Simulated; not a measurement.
# Br8Tm2C2, BLYP: a self-consistent calculation at fixed positions

Program: an electronic-structure code (development build), plane waves with its own PAW datasets. The cell is a known structure type with other elements put in, then strained and with its atoms displaced. It was generated, and needn't be a real material.

## Input

Lengths are in Å, energies in eV and positions fractional. Keys for the starting density, mixing and convergence are left out.

```yaml
crystal:
  lattice:
    - [6.321146, -0.003389, -0.023]
    - [-3.163508, 5.483171, 0.016884]
    - [-0.032074, 0.00867, 8.910545]
  atoms:
    - { symbol: Br, position: [0.336664, 0.662275, 0.98759] }
    - { symbol: Br, position: [0.631288, 0.314108, 0.00211] }
    - { symbol: Tm, position: [0.997479, 0.988741, 0.009429] }
    - { symbol: Br, position: [0.508001, 0.037176, 0.295412] }
    - { symbol: Br, position: [0.526305, 0.528797, 0.288238] }
    - { symbol: Br, position: [0.999535, 0.511637, 0.271487] }
    - { symbol: Br, position: [0.018912, 0.51282, 0.719864] }
    - { symbol: Br, position: [0.500306, 0.502978, 0.718375] }
    - { symbol: Br, position: [0.464797, 0.997042, 0.705049] }
    - { symbol: C, position: [0.349671, 0.66991, 0.518151] }
    - { symbol: C, position: [0.68473, 0.344795, 0.504038] }
    - { symbol: Tm, position: [0.004053, 0.999865, 0.491223] }
kpoints:
  mp_grid: { grid: [4, 4, 2], shift: [0.0, 0.0, 0.0] }
magnetization:
  spin_polarized: false
scf:
  occupations: { method: fermi_dirac }
  lower_state_search: "off"
hamiltonian:
  pseudopotentials: { kind: paw }
  xc: blyp
basis:
  ecutwfc: 420
```

## Result

- Free energy: -48723.3019 eV per cell, -4060.2752 eV per atom (its zero depends on the PAW datasets)
- Energy extrapolated to zero smearing: -48722.9051 eV per cell
- Valence electrons: 110
- k-points at the start of the run: 20
- Spin: not polarised

Electrons near each atom are the smooth valence density's integral over a sphere (radii in Å: Br 1.40, Tm 1.40, C 1.06). The spheres may overlap, only waves up to 11 Å⁻¹ are summed, and the values aren't ionic charges.

| Atom | Electrons |
|---|---|
| Br 1 | 6.06 |
| Br 2 | 6.04 |
| Tm 3 | 20.64 |
| Br 4 | 6.02 |
| Br 5 | 6.01 |
| Br 6 | 6.01 |
| Br 7 | 6.01 |
| Br 8 | 6.01 |
| Br 9 | 6.01 |
| C 10 | 3.03 |
| C 11 | 3.02 |
| Tm 12 | 20.65 |

Long-wave Fourier components of the smooth valence density, as its integral over the cell times exp(-iG·r), in electrons:

| h k l | d, Å | Re | Im |
|---|---|---|---|
| 0 0 1 | 8.910 | -3.06 | -1.62 |
| 0 1 0 | 5.481 | 20.0 | 2.00 |
| 1 -1 0 | 5.479 | 20.8 | -3.67 |
| 1 0 0 | 5.473 | 19.0 | -1.14 |
| 1 -1 -1 | 4.682 | 1.94 | 2.08 |
| 1 0 -1 | 4.675 | -2.84 | 2.62 |
| 0 1 1 | 4.673 | -1.27 | -1.72 |
| 0 1 -1 | 4.665 | 0.53 | 3.22 |
| 1 0 1 | 4.653 | 3.46 | -2.62 |
| 1 -1 1 | 4.652 | -0.38 | -2.69 |
| 0 0 2 | 4.455 | 27.3 | -0.41 |
| 1 -1 -2 | 3.469 | 34.7 | -0.76 |
| 1 0 -2 | 3.464 | 33.2 | 0.77 |
| 0 1 2 | 3.461 | 35.2 | 0.50 |

This state isn't known to be the ground state.
